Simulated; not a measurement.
# P12Sr4, PBE: a self-consistent calculation at fixed positions

Program: an electronic-structure code (development build), plane waves with its own PAW datasets. The cell is a slab in vacuum. It was generated, and needn't be a real material.

## Input

Lengths are in Å, energies in eV and positions fractional. Keys for the starting density, mixing and convergence are left out.

```yaml
crystal:
  lattice:
    - [7.42746, 0.0, 0.0]
    - [0.072806, 5.563266, 0.0]
    - [0.0, 0.0, 15.46828]
  atoms:
    - { symbol: P, position: [0.745786, 0.868786, 0.139893] }
    - { symbol: P, position: [0.274522, 0.238709, 0.400439] }
    - { symbol: P, position: [0.764102, 0.474383, 0.131904] }
    - { symbol: P, position: [0.264833, 0.854409, 0.39493] }
    - { symbol: Sr, position: [0.258734, 0.90932, 0.042602] }
    - { symbol: Sr, position: [0.769426, 0.271384, 0.30977] }
    - { symbol: Sr, position: [0.257235, 0.451236, 0.219735] }
    - { symbol: Sr, position: [0.784272, 0.792533, 0.488342] }
    - { symbol: P, position: [0.503085, 0.950644, 0.205356] }
    - { symbol: P, position: [0.026334, 0.298713, 0.47302] }
    - { symbol: P, position: [0.489461, 0.405005, 0.060017] }
    - { symbol: P, position: [0.998713, 0.773313, 0.323517] }
    - { symbol: P, position: [0.013106, 0.398875, 0.059252] }
    - { symbol: P, position: [0.548093, 0.786956, 0.326452] }
    - { symbol: P, position: [0.029832, 0.952655, 0.21606] }
    - { symbol: P, position: [0.530727, 0.333606, 0.467979] }
kpoints:
  mp_grid: { grid: [3, 3, 1], shift: [0.0, 0.5, 0.0] }
magnetization:
  spin_polarized: false
scf:
  occupations: { method: fermi_dirac }
  lower_state_search: "off"
hamiltonian:
  pseudopotentials: { kind: paw }
  xc: pbe
basis:
  ecutwfc: 420
```

## Result

- Free energy: -23248.8475 eV per cell, -1453.0530 eV per atom (its zero depends on the PAW datasets)
- Energy extrapolated to zero smearing: -23248.6674 eV per cell
- Valence electrons: 100
- k-points at the start of the run: 5
- Spin: not polarised

Electrons near each atom are the smooth valence density's integral over a sphere (radii in Å: P 1.39, Sr 1.40). The spheres may overlap, only waves up to 11 Å⁻¹ are summed, and the values aren't ionic charges.

| Atom | Electrons |
|---|---|
| P 1 | 4.72 |
| P 2 | 4.87 |
| P 3 | 4.71 |
| P 4 | 4.63 |
| Sr 5 | 7.97 |
| Sr 6 | 8.11 |
| Sr 7 | 8.08 |
| Sr 8 | 7.98 |
| P 9 | 4.86 |
| P 10 | 4.39 |
| P 11 | 4.26 |
| P 12 | 4.92 |
| P 13 | 4.37 |
| P 14 | 4.65 |
| P 15 | 4.83 |
| P 16 | 4.33 |

Long-wave Fourier components of the smooth valence density, as its integral over the cell times exp(-iG·r), in electrons:

| h k l | d, Å | Re | Im |
|---|---|---|---|
| 0 0 1 | 15.468 | -5.92 | -57.9 |
| 0 0 2 | 7.734 | 4.80 | -0.61 |
| 1 0 0 | 7.427 | 1.35 | -0.11 |
| 1 0 1 | 6.695 | -2.41 | -9.87 |
| 1 0 -1 | 6.695 | -1.52 | -9.37 |
| 0 1 0 | 5.563 | 0.45 | 0.78 |
| 1 0 2 | 5.357 | -0.40 | -0.54 |
| 1 0 -2 | 5.357 | 1.07 | -1.52 |
| 0 1 1 | 5.235 | -1.83 | 0.97 |
| 0 1 -1 | 5.235 | -0.98 | 0.86 |
| 0 0 3 | 5.156 | -3.64 | -12.2 |
| 0 1 2 | 4.516 | 3.45 | 4.63 |
| 0 1 -2 | 4.516 | -1.23 | -1.13 |
| 1 1 0 | 4.481 | -1.22 | -0.98 |

This state isn't known to be the ground state.
